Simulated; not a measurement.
# Cu2Na2Te2, a composed functional: a self-consistent calculation at fixed positions

Program: an electronic-structure code (development build), plane waves with its own PAW datasets. The cell is strained, with displaced atoms. It was generated, and needn't be a real material.

## Input

Lengths are in Å, energies in eV and positions fractional. Keys for the starting density, mixing and convergence are left out.

```yaml
crystal:
  lattice:
    - [4.448027, 0.061301, 0.06498]
    - [0.061301, 4.262222, 0.034492]
    - [0.105482, 0.05599, 6.862533]
  atoms:
    - { symbol: Cu, position: [0.748801, 0.232181, 0.51568], spin: 1.0 }
    - { symbol: Cu, position: [0.234151, 0.757669, 0.508715], spin: 1.0 }
    - { symbol: Na, position: [0.238857, 0.244985, 0.169343] }
    - { symbol: Na, position: [0.762566, 0.742904, 0.831739] }
    - { symbol: Te, position: [0.219963, 0.259961, 0.721851] }
    - { symbol: Te, position: [0.776907, 0.745031, 0.282851] }
kpoints:
  mp_grid: { grid: [2, 3, 2], shift: [0, 0, 0] }
magnetization:
  spin_polarized: true
scf:
  occupations: { method: fermi_dirac, width: 0.0103 }
hamiltonian:
  pseudopotentials: { kind: paw }
  xc: { exchange: pbe, correlation: pbe, exx: { coeff: 0.327 } }
basis:
  ecutwfc: 420
```

## Result

The hybrid ran on the mesh above. Its free energy and density were then corrected to a 4×4×3 mesh, by adding the change that a PBE run showed between the two meshes.

- Free energy: -30194.9049 eV per cell, -5032.4842 eV per atom (its zero depends on the PAW datasets)
- Valence electrons: 88
- k-points at the start of the run: 8
- Spin: collinear, with every site's spin moment under 0.01 μB

Electrons near each atom are the smooth valence density's integral over a sphere (radii in Å: Cu 1.40, Na 1.40, Te 1.40). The spheres may overlap, only waves up to 11 Å⁻¹ are summed, and the values aren't ionic charges.

| Atom | Electrons |
|---|---|
| Cu 1 | 18.55 |
| Cu 2 | 18.58 |
| Na 3 | 8.31 |
| Na 4 | 8.30 |
| Te 5 | 14.34 |
| Te 6 | 14.28 |

Long-wave Fourier components of the smooth valence density, as the integral over the cell of the density times exp(-iG·r), in electrons:

| h k l | d, Å | Re | Im |
|---|---|---|---|
| 0 0 1 | 6.860 | -33.1 | 2.78 |
| 1 0 0 | 4.445 | 7.09 | 0.13 |
| 0 1 0 | 4.261 | 1.42 | 0.10 |
| 1 0 1 | 3.782 | 6.81 | 0.04 |
| 1 0 -1 | 3.681 | -9.87 | -0.67 |
| 0 1 1 | 3.645 | 7.38 | -1.02 |
| 0 1 -1 | 3.594 | -11.9 | 0.18 |
| 0 0 2 | 3.430 | 3.64 | -4.10 |
| 1 1 0 | 3.119 | -3.12 | 2.21 |
| 1 -1 0 | 3.034 | 2.60 | -0.72 |
| 1 1 1 | 2.875 | -30.2 | -0.59 |
| 1 1 -1 | 2.806 | -32.5 | -4.77 |
| 1 -1 1 | 2.784 | 28.0 | -1.95 |
| 1 -1 -1 | 2.765 | 33.9 | 2.57 |

This state isn't known to be the ground state.
